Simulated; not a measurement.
# Bi2Pd2Tb2H6, r2SCAN: a self-consistent calculation at fixed positions

Program: an electronic-structure code (development build), plane waves with its own PAW datasets. The cell is a known structure type with other elements put in, then strained and with its atoms displaced. It was generated, and needn't be a real material.

## Input

Lengths are in Å, energies in eV and positions fractional. Keys for the starting density, mixing and convergence are left out.

```yaml
crystal:
  lattice:
    - [3.056662, 5.184494, 0.01155]
    - [-3.103572, 5.211578, -0.18004]
    - [0.192002, -0.097487, 6.467575]
  atoms:
    - { symbol: Bi, position: [0.651878, 0.687539, 0.248306] }
    - { symbol: Bi, position: [0.361023, 0.363612, 0.771904] }
    - { symbol: Pd, position: [0.291948, 0.366282, 0.311517] }
    - { symbol: Pd, position: [0.690123, 0.642376, 0.702302] }
    - { symbol: Tb, position: [0.994862, 0.981059, 0.013837] }
    - { symbol: Tb, position: [0.968449, 0.01857, 0.535645] }
    - { symbol: H, position: [0.145281, 0.182079, 0.272427] }
    - { symbol: H, position: [0.852226, 0.33942, 0.723719] }
    - { symbol: H, position: [0.658388, 0.168672, 0.262676] }
    - { symbol: H, position: [0.860485, 0.833709, 0.765847] }
    - { symbol: H, position: [0.170281, 0.671718, 0.261811] }
    - { symbol: H, position: [0.307114, 0.837677, 0.759844] }
kpoints:
  mp_grid: { grid: [4, 4, 3], shift: [0.5, 0.0, 0.0] }
magnetization:
  spin_polarized: false
scf:
  occupations: { method: fermi_dirac }
  lower_state_search: standard
hamiltonian:
  pseudopotentials: { kind: paw }
  xc: r2scan
total_charge: -1
basis:
  ecutwfc: 500
```

## Result

- Free energy: -58783.0630 eV per cell, -4898.5886 eV per atom (its zero depends on the PAW datasets)
- Energy extrapolated to zero smearing: -58782.8781 eV per cell
- Valence electrons: 111
- k-points at the start of the run: 24
- Spin: not polarised

Electrons near each atom are the smooth valence density's integral over a sphere (radii in Å: Bi 1.40, Pd 1.40, Tb 1.40, H 0.66). The spheres may overlap, only waves up to 11 Å⁻¹ are summed, and the values aren't ionic charges.

| Atom | Electrons |
|---|---|
| Bi 1 | 12.75 |
| Bi 2 | 12.78 |
| Pd 3 | 17.31 |
| Pd 4 | 17.28 |
| Tb 5 | 16.84 |
| Tb 6 | 16.86 |
| H 7 | 0.66 |
| H 8 | 0.73 |
| H 9 | 0.62 |
| H 10 | 0.69 |
| H 11 | 0.68 |
| H 12 | 0.64 |

Long-wave Fourier components of the smooth valence density, as its integral over the cell times exp(-iG·r), in electrons:

| h k l | d, Å | Re | Im |
|---|---|---|---|
| 0 0 1 | 6.456 | -9.03 | 2.65 |
| 0 1 0 | 5.311 | -0.53 | 2.59 |
| 1 0 0 | 5.276 | 8.02 | 3.49 |
| 1 1 0 | 5.196 | 7.69 | 4.96 |
| 0 1 -1 | 4.246 | 9.61 | 3.95 |
| 1 0 1 | 4.160 | -8.32 | -2.04 |
| 1 1 -1 | 4.110 | -0.25 | -4.68 |
| 1 0 -1 | 4.015 | 13.0 | -2.02 |
| 1 1 1 | 3.988 | 9.91 | 7.87 |
| 0 1 1 | 3.971 | 1.43 | 2.89 |
| 0 0 2 | 3.228 | -17.0 | -3.18 |
| 1 -1 0 | 3.076 | 59.5 | 6.27 |
| 1 2 0 | 3.028 | 59.5 | -2.22 |
| 2 1 0 | 3.009 | 58.7 | 3.33 |

This state isn't known to be the ground state.
